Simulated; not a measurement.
# Pr2O2Br2, PBE: a self-consistent calculation at fixed positions

Program: an electronic-structure code (development build), plane waves with its own PAW datasets. The cell is strained, with displaced atoms. It was generated, and needn't be a real material.

## Input

Lengths are in Å, energies in eV and positions fractional. Keys for the starting density, mixing and convergence are left out.

```yaml
crystal:
  lattice:
    - [4.096503, -0.002647, -0.005014]
    - [-0.002647, 4.095157, 0.002024]
    - [-0.009205, 0.003715, 7.464829]
  atoms:
    - { symbol: Pr, position: [0.206111, 0.274266, 0.140188] }
    - { symbol: Pr, position: [0.772844, 0.724858, 0.821825] }
    - { symbol: O, position: [0.714622, 0.256342, 0.990655] }
    - { symbol: O, position: [0.260431, 0.736171, 0.995991] }
    - { symbol: Br, position: [0.273977, 0.301762, 0.648062] }
    - { symbol: Br, position: [0.772375, 0.67806, 0.353937] }
kpoints:
  mp_grid: { grid: [5, 5, 3], shift: [0.5, 0.5, 0.0] }
magnetization:
  spin_polarized: false
scf:
  occupations: { method: fermi_dirac }
  lower_state_search: "off"
hamiltonian:
  pseudopotentials: { kind: paw }
  xc: pbe
basis:
  ecutwfc: 420
```

## Result

- Free energy: -20580.6352 eV per cell, -3430.1059 eV per atom (its zero depends on the PAW datasets)
- Energy extrapolated to zero smearing: -20580.1538 eV per cell
- Valence electrons: 52
- k-points at the start of the run: 38
- Spin: not polarised

Electrons near each atom are the smooth valence density's integral over a sphere (radii in Å: Pr 1.40, O 0.95, Br 1.40). The spheres may overlap, only waves up to 11 Å⁻¹ are summed, and the values aren't ionic charges.

| Atom | Electrons |
|---|---|
| Pr 1 | 10.52 |
| Pr 2 | 10.44 |
| O 3 | 5.69 |
| O 4 | 5.69 |
| Br 5 | 6.16 |
| Br 6 | 6.14 |

Long-wave Fourier components of the smooth valence density, as its integral over the cell times exp(-iG·r), in electrons:

| h k l | d, Å | Re | Im |
|---|---|---|---|
| 0 0 1 | 7.465 | 16.1 | 1.93 |
| 1 0 0 | 4.096 | 1.78 | 0.12 |
| 0 1 0 | 4.095 | -6.51 | -0.22 |
| 0 0 2 | 3.732 | 2.10 | -0.53 |
| 1 0 -1 | 3.595 | 5.76 | 0.12 |
| 0 1 1 | 3.592 | -5.76 | -1.18 |
| 0 1 -1 | 3.589 | 5.65 | -1.48 |
| 1 0 1 | 3.588 | -5.26 | -2.97 |
| 1 -1 0 | 2.898 | 6.14 | -0.88 |
| 1 1 0 | 2.894 | -6.78 | 0.57 |
| 1 0 -2 | 2.762 | 11.7 | -2.02 |
| 0 1 2 | 2.760 | -12.1 | -2.22 |
| 0 1 -2 | 2.757 | 13.4 | -1.85 |
| 1 0 2 | 2.756 | -15.4 | -2.43 |

This state isn't known to be the ground state.
